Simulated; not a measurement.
# Gd4Mn4Si4, PBE: a self-consistent calculation at fixed positions

Program: an electronic-structure code (development build), plane waves with its own PAW datasets. The cell is a crystal's, with a point defect. It was generated, and needn't be a real material.

## Input

Lengths are in Å, energies in eV and positions fractional. Keys for the starting density, mixing and convergence are left out.

```yaml
crystal:
  lattice:
    - [8.403876, 0.008466, -8.2e-05]
    - [0.004233, 3.869285, -0.055479]
    - [4.201865, -0.094679, 7.188068]
  atoms:
    - { symbol: Gd, position: [0.303161, 0.25487, 0.654776] }
    - { symbol: Gd, position: [0.793757, 0.262648, 0.659822] }
    - { symbol: Gd, position: [0.197837, 0.755694, 0.346808] }
    - { symbol: Gd, position: [0.701665, 0.762994, 0.343567] }
    - { symbol: Mn, position: [0.375031, 0.246528, 0.999533] }
    - { symbol: Mn, position: [0.873955, 0.256883, 0.995302] }
    - { symbol: Si, position: [0.122724, 0.743507, 0.000206] }
    - { symbol: Mn, position: [0.625653, 0.736744, 0.00116] }
    - { symbol: Mn, position: [0.016117, 0.243583, 0.219766] }
    - { symbol: Si, position: [0.516943, 0.257361, 0.221191] }
    - { symbol: Si, position: [0.48548, 0.7445, 0.783579] }
    - { symbol: Si, position: [0.983894, 0.756911, 0.773059] }
kpoints:
  mp_grid: { grid: [3, 5, 3], shift: [0.0, 0.0, 0.0] }
magnetization:
  spin_polarized: false
scf:
  occupations: { method: fermi_dirac, width: 0.0983 }
  lower_state_search: "off"
hamiltonian:
  pseudopotentials: { kind: paw }
  xc: pbe
basis:
  ecutwfc: 420
```

## Result

- Free energy: -55442.0184 eV per cell, -4620.1682 eV per atom (its zero depends on the PAW datasets)
- Energy extrapolated to zero smearing: -55440.3061 eV per cell
- Valence electrons: 148
- k-points at the start of the run: 23
- Spin: not polarised

Electrons near each atom are the smooth valence density's integral over a sphere (radii in Å: Gd 1.40, Mn 1.40, Si 1.40). The spheres may overlap, only waves up to 11 Å⁻¹ are summed, and the values aren't ionic charges.

| Atom | Electrons |
|---|---|
| Gd 1 | 15.90 |
| Gd 2 | 15.91 |
| Gd 3 | 15.89 |
| Gd 4 | 15.89 |
| Mn 5 | 14.48 |
| Mn 6 | 14.46 |
| Si 7 | 3.32 |
| Mn 8 | 14.48 |
| Mn 9 | 14.52 |
| Si 10 | 3.44 |
| Si 11 | 3.47 |
| Si 12 | 3.44 |

Long-wave Fourier components of the smooth valence density, as its integral over the cell times exp(-iG·r), in electrons:

| h k l | d, Å | Re | Im |
|---|---|---|---|
| 1 0 1 | 7.255 | -6.97 | -3.07 |
| 1 0 0 | 7.255 | 2.54 | 7.14 |
| 0 0 1 | 7.186 | 13.8 | -9.92 |
| 2 0 1 | 4.202 | -2.59 | 0.01 |
| 1 0 2 | 4.162 | -17.3 | 4.56 |
| 1 0 -1 | 4.162 | -3.82 | 17.8 |
| 0 1 0 | 3.868 | -0.85 | -20.1 |
| 2 0 2 | 3.627 | 23.6 | 7.95 |
| 2 0 0 | 3.627 | -23.3 | 7.40 |
| 0 0 2 | 3.593 | 2.03 | -2.82 |
| 0 1 -1 | 3.447 | -25.0 | -9.40 |
| 1 1 0 | 3.436 | -7.28 | -16.7 |
| 1 -1 1 | 3.431 | 17.9 | 6.13 |
| 1 1 1 | 3.396 | -15.4 | -9.21 |

This state isn't known to be the ground state.
